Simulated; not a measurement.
# CrO2H, B3LYP: a self-consistent calculation at fixed positions

Program: an electronic-structure code (development build), plane waves with its own PAW datasets. The cell is strained, with displaced atoms. It was generated, and needn't be a real material.

## Input

Lengths are in Å, energies in eV and positions fractional. Keys for the starting density, mixing and convergence are left out.

```yaml
crystal:
  lattice:
    - [2.986707, 0.081982, -0.007233]
    - [-1.422355, 2.564684, 0.043111]
    - [-0.05822, -1.668466, 4.538944]
  atoms:
    - { symbol: Cr, position: [0.981887, 0.996868, 0.987448], spin: 3.0 }
    - { symbol: O, position: [0.614852, 0.202946, 0.794808], spin: 0.0 }
    - { symbol: O, position: [0.414416, 0.783236, 0.234675], spin: 0.0 }
    - { symbol: H, position: [0.523474, 0.987439, 0.47179], spin: 0.0 }
kpoints:
  mp_grid: { grid: [4, 4, 2], shift: [0, 0, 0] }
magnetization:
  spin_polarized: true
scf:
  occupations: { method: gaussian, width: 0.0337 }
hamiltonian:
  pseudopotentials: { kind: paw }
  xc: b3lyp
basis:
  ecutwfc: 420
```

## Result

The hybrid ran on the mesh above. Its free energy and density were then corrected to a 7×7×4 mesh, by adding the change that a BLYP run showed between the two meshes.

- Free energy: -4540.2241 eV per cell, -1135.0560 eV per atom (its zero depends on the PAW datasets)
- Valence electrons: 27
- k-points at the start of the run: 20
- Spin: collinear
- Total spin moment of the cell: about 3.0 μB

Electrons near each atom are the smooth valence density's integral over a sphere (radii in Å: Cr 1.40, O 0.95, H 0.66). The spheres may overlap, only waves up to 11 Å⁻¹ are summed, and the values aren't ionic charges. The spin moments are the program's own, from other spheres that don't overlap.

| Atom | Electrons | Spin moment, μB |
|---|---|---|
| Cr 1 | 14.08 | 2.31 |
| O 2 | 5.85 | 0.02 |
| O 3 | 5.87 | 0.01 |
| H 4 | 0.81 | 0.01 |

Long-wave Fourier components of the smooth valence density, as the integral over the cell of the density times exp(-iG·r), in electrons:

| h k l | d, Å | Re | Im |
|---|---|---|---|
| 0 0 1 | 4.564 | 12.6 | 0.57 |
| 1 0 0 | 2.608 | 1.35 | 1.65 |
| 0 1 -1 | 2.542 | 0.66 | -1.45 |
| 1 -1 0 | 2.496 | 1.69 | 1.66 |
| 1 0 -1 | 2.464 | 11.8 | 0.18 |
| 0 1 0 | 2.457 | 10.4 | 0.26 |
| 1 -1 1 | 2.357 | 11.5 | 0.47 |
| 0 0 2 | 2.282 | 1.19 | 2.56 |
| 1 0 1 | 2.107 | 2.49 | 2.27 |
| 1 -1 -1 | 2.054 | 2.26 | 0.19 |
| 0 1 -2 | 2.042 | 3.42 | -1.88 |
| 0 1 1 | 1.915 | 11.8 | 0.25 |
| 1 0 -2 | 1.895 | 11.5 | 0.38 |
| 1 -1 2 | 1.840 | 10.5 | -0.19 |

This state isn't known to be the ground state. The atoms' spin moments are those before the correction to the finer mesh. A hybrid can settle in a wrong state on a partly filled d or f shell, so these values are doubtful.
